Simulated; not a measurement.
# Mn4O8, PBE +U: a self-consistent calculation at fixed positions

Program: an electronic-structure code (development build), plane waves with its own PAW datasets. The cell is strained, with displaced atoms. It was generated, and needn't be a real material.

## Input

Lengths are in Å, energies in eV and positions fractional. Keys for the starting density, mixing and convergence are left out.

```yaml
crystal:
  lattice:
    - [4.591403, -0.100893, -0.024921]
    - [-0.207107, 9.628286, -0.153854]
    - [-0.015788, -0.047481, 2.90389]
  atoms:
    - { symbol: Mn, position: [0.079358, 0.118716, 0.257844] }
    - { symbol: Mn, position: [0.948329, 0.856234, 0.726278] }
    - { symbol: Mn, position: [0.517223, 0.373291, 0.745916] }
    - { symbol: Mn, position: [0.501036, 0.630429, 0.231106] }
    - { symbol: O, position: [0.210476, 0.792317, 0.379847] }
    - { symbol: O, position: [0.767494, 0.213331, 0.719954] }
    - { symbol: O, position: [0.755817, 0.687642, 0.765084] }
    - { symbol: O, position: [0.302108, 0.311999, 0.236011] }
    - { symbol: O, position: [0.768617, 0.965752, 0.263654] }
    - { symbol: O, position: [0.286612, 0.060203, 0.76467] }
    - { symbol: O, position: [0.223511, 0.556643, 0.742479] }
    - { symbol: O, position: [0.782881, 0.4531, 0.301772] }
kpoints:
  mp_grid: { grid: [4, 2, 6], shift: [0.5, 0.5, 0.5] }
magnetization:
  spin_polarized: false
scf:
  occupations: { method: methfessel_paxton, width: 0.0603 }
  lower_state_search: "off"
hamiltonian:
  pseudopotentials: { kind: paw }
  xc: pbe
  hubbard:
    projectors: all-electron-ortho-atomic
    sites: [{ species: Mn, l: d, u_eff: 6.95 }]
basis:
  ecutwfc: 420
```

## Result

- Free energy: -20100.7659 eV per cell, -1675.0638 eV per atom (its zero depends on the PAW datasets)
- Energy extrapolated to zero smearing: -20100.7658 eV per cell
- Valence electrons: 108
- k-points at the start of the run: 24
- Spin: not polarised

Electrons near each atom are the smooth valence density's integral over a sphere (radii in Å: Mn 1.40, O 0.95). The spheres may overlap, only waves up to 11 Å⁻¹ are summed, and the values aren't ionic charges.

| Atom | Electrons |
|---|---|
| Mn 1 | 15.10 |
| Mn 2 | 15.62 |
| Mn 3 | 15.40 |
| Mn 4 | 14.91 |
| O 5 | 5.62 |
| O 6 | 5.44 |
| O 7 | 5.72 |
| O 8 | 5.68 |
| O 9 | 5.59 |
| O 10 | 5.62 |
| O 11 | 5.48 |
| O 12 | 5.49 |

Eigenvalues of the Hubbard occupation matrices (for one spin):

- Mn 1 3d: 0.12 0.26 0.30 0.95 0.96
- Mn 2 3d: 0.20 0.24 0.36 0.82 0.98
- Mn 3 3d: 0.12 0.27 0.35 0.90 0.95
- Mn 4 3d: 0.11 0.20 0.35 0.96 0.98

Long-wave Fourier components of the smooth valence density, as its integral over the cell times exp(-iG·r), in electrons:

| h k l | d, Å | Re | Im |
|---|---|---|---|
| 0 1 0 | 9.617 | -1.94 | 1.11 |
| 0 2 0 | 4.809 | -2.71 | -1.96 |
| 1 0 0 | 4.588 | -0.40 | -0.03 |
| 1 -1 0 | 4.213 | 35.1 | -7.26 |
| 1 1 0 | 4.072 | 24.3 | 1.74 |
| 1 -2 0 | 3.394 | 9.48 | -1.16 |
| 1 2 0 | 3.249 | -9.35 | 0.28 |
| 0 3 0 | 3.206 | 2.51 | -5.04 |
| 0 0 1 | 2.903 | -5.79 | 1.41 |
| 0 1 -1 | 2.804 | -0.34 | -0.34 |
| 0 1 1 | 2.754 | -3.07 | -3.37 |
| 1 -3 0 | 2.683 | -24.2 | 4.64 |
| 1 3 0 | 2.575 | -35.8 | 0.08 |
| 0 2 -1 | 2.522 | 20.2 | 0.06 |

A later search on this cell and these settings reached a state 6.4 meV per atom lower, so the state above isn't the ground state.
